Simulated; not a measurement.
# H4PtNa3O2Cu, r2SCAN: a self-consistent calculation at fixed positions

Program: an electronic-structure code (development build), plane waves with its own PAW datasets. The cell is a stack of two films. It was generated, and needn't be a real material.

## Input

Lengths are in Å, energies in eV and positions fractional. Keys for the starting density, mixing and convergence are left out.

```yaml
crystal:
  lattice:
    - [4.199305, -0.003765, -0.011296]
    - [1.379669, -4.909008, -0.004789]
    - [-0.019303, 0.001601, 7.142513]
  atoms:
    - { symbol: H, position: [0.404542, 0.773552, 0.445835] }
    - { symbol: H, position: [0.254301, 0.616506, 0.171046] }
    - { symbol: H, position: [0.784217, 0.033938, 0.175079] }
    - { symbol: H, position: [0.934808, 0.219556, 0.445435] }
    - { symbol: Pt, position: [0.117334, 0.908446, 0.312997] }
    - { symbol: Na, position: [0.474441, 0.28132, 0.464769] }
    - { symbol: Na, position: [0.782265, 0.570442, 0.162493] }
    - { symbol: O, position: [0.259381, 0.207252, 0.929159] }
    - { symbol: O, position: [0.173132, 0.658681, 0.66888] }
    - { symbol: Na, position: [0.710463, 0.417887, 0.787224] }
    - { symbol: Cu, position: [0.241058, 0.948949, 0.826601] }
kpoints:
  mp_grid: { grid: [5, 4, 3], shift: [0.5, 0.5, 0.5] }
magnetization:
  spin_polarized: false
scf:
  occupations: { method: methfessel_paxton, width: 0.1016 }
  lower_state_search: "off"
hamiltonian:
  pseudopotentials: { kind: paw }
  xc: r2scan
basis:
  ecutwfc: 500
```

## Result

- Free energy: -24831.3556 eV per cell, -2257.3960 eV per atom (its zero depends on the PAW datasets)
- Energy extrapolated to zero smearing: -24831.3566 eV per cell
- Valence electrons: 80
- k-points at the start of the run: 30
- Spin: not polarised

Electrons near each atom are the smooth valence density's integral over a sphere (radii in Å: H 0.66, Pt 1.40, Na 1.40, O 0.95, Cu 1.40). The spheres may overlap, only waves up to 11 Å⁻¹ are summed, and the values aren't ionic charges.

| Atom | Electrons |
|---|---|
| H 1 | 0.75 |
| H 2 | 0.67 |
| H 3 | 0.67 |
| H 4 | 0.67 |
| Pt 5 | 17.22 |
| Na 6 | 8.36 |
| Na 7 | 8.33 |
| O 8 | 5.79 |
| O 9 | 5.45 |
| Na 10 | 8.26 |
| Cu 11 | 19.89 |

Long-wave Fourier components of the smooth valence density, as its integral over the cell times exp(-iG·r), in electrons:

| h k l | d, Å | Re | Im |
|---|---|---|---|
| 0 0 1 | 7.142 | 1.63 | 5.15 |
| 0 1 0 | 4.908 | 12.2 | 4.99 |
| 0 1 -1 | 4.046 | -3.95 | 0.18 |
| 0 1 1 | 4.044 | 7.25 | 1.54 |
| 1 0 0 | 4.042 | 5.69 | -22.0 |
| 1 1 0 | 3.643 | 18.2 | -16.9 |
| 0 0 2 | 3.571 | -20.0 | 20.8 |
| 1 0 -1 | 3.525 | -8.23 | 7.44 |
| 1 0 1 | 3.510 | 13.5 | -7.19 |
| 1 1 -1 | 3.251 | -18.5 | -18.9 |
| 1 1 1 | 3.239 | 1.04 | -16.0 |
| 0 1 -2 | 2.888 | -10.9 | -38.1 |
| 0 1 2 | 2.887 | 0.59 | 6.83 |
| 1 -1 0 | 2.772 | -0.15 | -40.1 |

This state isn't known to be the ground state.
